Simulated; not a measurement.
# H4Hg2Se6, r2SCAN: a self-consistent calculation at fixed positions

Program: an electronic-structure code (development build), plane waves with its own PAW datasets. The cell is a known structure type with other elements put in, at an estimated volume. It was generated, and needn't be a real material.

## Input

Lengths are in Å, energies in eV and positions fractional. Keys for the starting density, mixing and convergence are left out.

```yaml
crystal:
  lattice:
    - [6.988894, 0.0, 0.0]
    - [0.0, 6.988894, 0.0]
    - [0.0, 0.0, 5.036908]
  atoms:
    - { symbol: H, position: [0.0, 0.0, 0.0] }
    - { symbol: H, position: [0.5, 0.0, 0.0] }
    - { symbol: H, position: [0.0, 0.5, 0.0] }
    - { symbol: H, position: [0.5, 0.5, 0.0] }
    - { symbol: Hg, position: [0.33333, 0.66667, 0.3507] }
    - { symbol: Hg, position: [0.66667, 0.33333, 0.6493] }
    - { symbol: Se, position: [0.8196, 0.1804, 0.2492] }
    - { symbol: Se, position: [0.8196, 0.6392, 0.2492] }
    - { symbol: Se, position: [0.3608, 0.1804, 0.2492] }
    - { symbol: Se, position: [0.1804, 0.8196, 0.7508] }
    - { symbol: Se, position: [0.6392, 0.8196, 0.7508] }
    - { symbol: Se, position: [0.1804, 0.3608, 0.7508] }
kpoints:
  mp_grid: { grid: [3, 3, 4], shift: [0.5, 0.5, 0.0] }
magnetization:
  spin_polarized: false
scf:
  occupations: { method: fermi_dirac }
  lower_state_search: "off"
hamiltonian:
  pseudopotentials: { kind: paw }
  xc: r2scan
basis:
  ecutwfc: 500
```

## Result

- Free energy: -60578.4562 eV per cell, -5048.2047 eV per atom (its zero depends on the PAW datasets)
- Energy extrapolated to zero smearing: -60578.3088 eV per cell
- Valence electrons: 140
- k-points at the start of the run: 14
- Spin: not polarised

Electrons near each atom are the smooth valence density's integral over a sphere (radii in Å: H 0.66, Hg 1.40, Se 1.40). The spheres may overlap, only waves up to 11 Å⁻¹ are summed, and the values aren't ionic charges.

| Atom | Electrons |
|---|---|
| H 1 | 0.47 |
| H 2 | 0.50 |
| H 3 | 0.50 |
| H 4 | 0.45 |
| Hg 5 | 18.46 |
| Hg 6 | 18.46 |
| Se 7 | 14.75 |
| Se 8 | 14.65 |
| Se 9 | 14.65 |
| Se 10 | 14.75 |
| Se 11 | 14.65 |
| Se 12 | 14.65 |

Long-wave Fourier components of the smooth valence density, as its integral over the cell times exp(-iG·r), in electrons:

| h k l | d, Å | Re | Im |
|---|---|---|---|
| 0 1 0 | 6.989 | -12.0 | 0.00 |
| 1 0 0 | 6.989 | -12.0 | 0.00 |
| 0 0 1 | 5.037 | -15.9 | 0.00 |
| 1 1 0 | 4.942 | 7.76 | 0.00 |
| 1 -1 0 | 4.942 | -10.9 | 0.00 |
| 0 1 1 | 4.086 | 3.61 | 0.00 |
| 0 1 -1 | 4.086 | 14.3 | 0.00 |
| 1 0 1 | 4.086 | 14.3 | 0.00 |
| 1 0 -1 | 4.086 | 3.61 | 0.00 |
| 1 1 1 | 3.528 | -16.7 | 0.00 |
| 1 1 -1 | 3.528 | -16.7 | 0.00 |
| 1 -1 1 | 3.528 | 2.97 | 0.00 |
| 1 -1 -1 | 3.528 | 13.6 | 0.00 |
| 0 2 0 | 3.494 | -45.7 | 0.00 |

This state isn't known to be the ground state.
